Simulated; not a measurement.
# Er2S4Rb2, PBE: a self-consistent calculation at fixed positions

Program: an electronic-structure code (development build), plane waves with its own PAW datasets. The cell is a slab in vacuum. It was generated, and needn't be a real material.

## Input

Lengths are in Å, energies in eV and positions fractional. Keys for the starting density, mixing and convergence are left out.

```yaml
crystal:
  lattice:
    - [6.96187, 0.0, 0.0]
    - [-1.351323, 7.660329, 0.0]
    - [0.0, 0.0, 15.534657]
  atoms:
    - { symbol: Er, position: [0.671986, 0.464713, 0.044436] }
    - { symbol: Er, position: [0.15284, 0.423517, 0.165728] }
    - { symbol: S, position: [0.027002, 0.65749, 0.061686] }
    - { symbol: S, position: [0.500301, 0.562757, 0.193849] }
    - { symbol: S, position: [0.289531, 0.278166, 0.011938] }
    - { symbol: S, position: [0.797852, 0.235723, 0.160378] }
    - { symbol: Rb, position: [0.416949, 0.972273, 0.100511] }
    - { symbol: Rb, position: [0.841697, 0.847129, 0.223089] }
kpoints:
  mp_grid: { grid: [3, 3, 1], shift: [0.5, 0.5, 0.0] }
magnetization:
  spin_polarized: false
scf:
  occupations: { method: fermi_dirac }
  lower_state_search: "off"
hamiltonian:
  pseudopotentials: { kind: paw }
  xc: pbe
basis:
  ecutwfc: 420
```

## Result

- Free energy: -34323.6686 eV per cell, -4290.4586 eV per atom (its zero depends on the PAW datasets)
- Energy extrapolated to zero smearing: -34323.0516 eV per cell
- Valence electrons: 86
- k-points at the start of the run: 5
- Spin: not polarised

Electrons near each atom are the smooth valence density's integral over a sphere (radii in Å: Er 1.40, S 1.32, Rb 1.40). The spheres may overlap, only waves up to 11 Å⁻¹ are summed, and the values aren't ionic charges.

| Atom | Electrons |
|---|---|
| Er 1 | 19.90 |
| Er 2 | 20.00 |
| S 3 | 5.27 |
| S 4 | 5.33 |
| S 5 | 5.17 |
| S 6 | 5.28 |
| Rb 7 | 7.48 |
| Rb 8 | 7.48 |

Long-wave Fourier components of the smooth valence density, as the integral over the cell of the density times exp(-iG·r), in electrons:

| h k l | d, Å | Re | Im |
|---|---|---|---|
| 0 0 1 | 15.535 | 56.6 | -51.2 |
| 0 0 2 | 7.767 | 5.12 | -51.6 |
| 0 1 0 | 7.660 | -34.2 | -10.4 |
| 0 1 1 | 6.870 | -29.4 | 7.50 |
| 0 1 -1 | 6.870 | -22.2 | -27.5 |
| 1 0 0 | 6.856 | -0.18 | 2.69 |
| 1 0 1 | 6.272 | -6.19 | -2.19 |
| 1 0 -1 | 6.272 | -3.39 | 8.45 |
| 1 -1 0 | 5.617 | 4.52 | -1.72 |
| 0 1 2 | 5.454 | -16.2 | 15.8 |
| 0 1 -2 | 5.454 | -0.65 | -26.5 |
| 1 -1 1 | 5.282 | 12.3 | -13.3 |
| 1 -1 -1 | 5.282 | -11.3 | -10.1 |
| 0 0 3 | 5.178 | -14.1 | -18.5 |

This state isn't known to be the ground state. Spin polarisation was switched off, and a magnetic state may lie much lower.
